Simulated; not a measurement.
# Ag2Ge2Ca, r2SCANh: a self-consistent calculation at fixed positions

Program: an electronic-structure code (development build), plane waves with its own PAW datasets. The cell matches entry 7209366 of the Crystallography Open Database, at 0.999 times its volume per atom.

## Input

Lengths are in Å, energies in eV and positions fractional. Keys for the starting density, mixing and convergence are left out.

```yaml
crystal:
  lattice:
    - [0.0, 4.328266, 0.0]
    - [4.328266, 0.0, 0.0]
    - [2.164133, 2.164133, -5.462812]
  atoms:
    - { symbol: Ag, position: [0.75, 0.25, 0.5] }
    - { symbol: Ag, position: [0.25, 0.75, 0.5] }
    - { symbol: Ge, position: [0.389, 0.389, 0.222] }
    - { symbol: Ge, position: [0.611, 0.611, 0.778] }
    - { symbol: Ca, position: [0.0, 0.0, 0.0] }
kpoints:
  mp_grid: { grid: [3, 3, 2], shift: [0, 0, 0] }
magnetization:
  spin_polarized: false
scf:
  occupations: { method: fermi_dirac }
hamiltonian:
  pseudopotentials: { kind: paw }
  xc: r2scanh
basis:
  ecutwfc: 500
```

## Result

The hybrid ran on the mesh above. Its free energy and density were then corrected to a 5×5×4 mesh, by adding the change that an r2SCAN run showed between the two meshes.

- Free energy: -25635.5977 eV per cell, -5127.1195 eV per atom (its zero depends on the PAW datasets)
- Valence electrons: 76
- k-points at the start of the run: 8
- Spin: not polarised

Electrons near each atom are the smooth valence density's integral over a sphere (radii in Å: Ag 1.40, Ge 1.40, Ca 1.40). The spheres may overlap, only waves up to 11 Å⁻¹ are summed, and the values aren't ionic charges.

| Atom | Electrons |
|---|---|
| Ag 1 | 18.19 |
| Ag 2 | 18.19 |
| Ge 3 | 13.07 |
| Ge 4 | 13.07 |
| Ca 5 | 8.36 |

Long-wave Fourier components of the smooth valence density, as its integral over the cell times exp(-iG·r), in electrons:

| h k l | d, Å | Re | Im |
|---|---|---|---|
| 0 0 1 | 5.463 | -20.9 | 0.00 |
| 0 1 0 | 4.024 | -10.3 | 0.00 |
| 0 1 1 | 4.024 | -10.3 | 0.00 |
| 1 0 0 | 4.024 | -10.3 | 0.00 |
| 1 0 1 | 4.024 | -10.3 | 0.00 |
| 1 1 1 | 3.061 | -0.49 | 0.00 |
| 1 -1 0 | 3.061 | -0.51 | 0.00 |
| 0 1 2 | 2.787 | 14.4 | 0.00 |
| 0 1 -1 | 2.787 | 14.4 | 0.00 |
| 1 0 2 | 2.787 | 14.4 | 0.00 |
| 1 0 -1 | 2.787 | 14.4 | 0.00 |
| 0 0 2 | 2.731 | 11.4 | 0.00 |
| 1 1 0 | 2.670 | 31.2 | 0.00 |
| 1 1 2 | 2.670 | 31.2 | 0.00 |

This state isn't known to be the ground state.
